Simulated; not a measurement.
# Au2Os2Sb2Co, a composed functional +U: a self-consistent calculation at fixed positions

Program: an electronic-structure code (development build), plane waves with its own PAW datasets. The cell is a crystal's, with a point defect. It was generated, and needn't be a real material.

## Input

Lengths are in Å, energies in eV and positions fractional. Keys for the starting density, mixing and convergence are left out.

```yaml
crystal:
  lattice:
    - [4.414852, -0.007246, 0.066034]
    - [-2.213701, 3.775671, -0.011644]
    - [0.129368, 0.048349, 8.594387]
  atoms:
    - { symbol: Au, position: [0.009329, 0.976057, 0.010846] }
    - { symbol: Au, position: [0.99452, 0.008838, 0.482006] }
    - { symbol: Os, position: [0.387415, 0.676418, 0.259488] }
    - { symbol: Os, position: [0.639544, 0.300492, 0.746848] }
    - { symbol: Sb, position: [0.34232, 0.705425, 0.760084] }
    - { symbol: Sb, position: [0.694061, 0.393871, 0.226867] }
    - { symbol: Co, position: [0.591137, 0.485985, 0.988643] }
kpoints:
  mp_grid: { grid: [5, 5, 2], shift: [0.5, 0.0, 0.0] }
magnetization:
  spin_polarized: false
scf:
  occupations: { method: fermi_dirac }
  lower_state_search: "off"
hamiltonian:
  pseudopotentials: { kind: paw }
  xc:
    exchange: { pbe: { weight: 1.0, kappa: 0.755, mu: 0.1627 } }
    correlation: { pbe: { weight: 1.0, beta: 0.0602 } }
  hubbard: { projectors: atomic, sites: [{ species: Co, l: d, u_eff: 1.31 }] }
basis:
  ecutwfc: 420
```

## Result

- Free energy: -66690.1225 eV per cell, -9527.1604 eV per atom (its zero depends on the PAW datasets)
- Energy extrapolated to zero smearing: -66689.9964 eV per cell
- Valence electrons: 117
- k-points at the start of the run: 26
- Spin: not polarised

Electrons near each atom are the smooth valence density's integral over a sphere (radii in Å: Au 1.40, Os 1.40, Sb 1.40, Co 1.39). The spheres may overlap, only waves up to 11 Å⁻¹ are summed, and the values aren't ionic charges.

| Atom | Electrons |
|---|---|
| Au 1 | 18.23 |
| Au 2 | 17.58 |
| Os 3 | 14.89 |
| Os 4 | 15.05 |
| Sb 5 | 13.46 |
| Sb 6 | 13.71 |
| Co 7 | 18.17 |

Eigenvalues of the Hubbard occupation matrices (for one spin):

- Co 7 3d: 0.76 0.83 0.85 0.87 0.90

Long-wave Fourier components of the smooth valence density, as its integral over the cell times exp(-iG·r), in electrons:

| h k l | d, Å | Re | Im |
|---|---|---|---|
| 0 0 1 | 8.591 | 18.0 | -1.93 |
| 0 0 2 | 4.295 | -2.10 | 2.55 |
| 1 -1 0 | 3.815 | 19.9 | -10.8 |
| 1 0 0 | 3.803 | -8.97 | 9.66 |
| 0 1 0 | 3.772 | -5.85 | 2.98 |
| 1 0 1 | 3.519 | -9.44 | 3.24 |
| 1 -1 1 | 3.513 | 12.5 | -21.7 |
| 0 1 1 | 3.468 | -10.7 | 3.97 |
| 1 -1 -1 | 3.461 | 7.09 | -5.45 |
| 0 1 -1 | 3.439 | -18.2 | -2.25 |
| 1 0 -1 | 3.438 | -13.7 | 11.1 |
| 1 0 2 | 2.893 | 34.5 | 3.93 |
| 1 -1 2 | 2.882 | 42.3 | -6.15 |
| 0 0 3 | 2.864 | 9.13 | -4.26 |

This state isn't known to be the ground state.
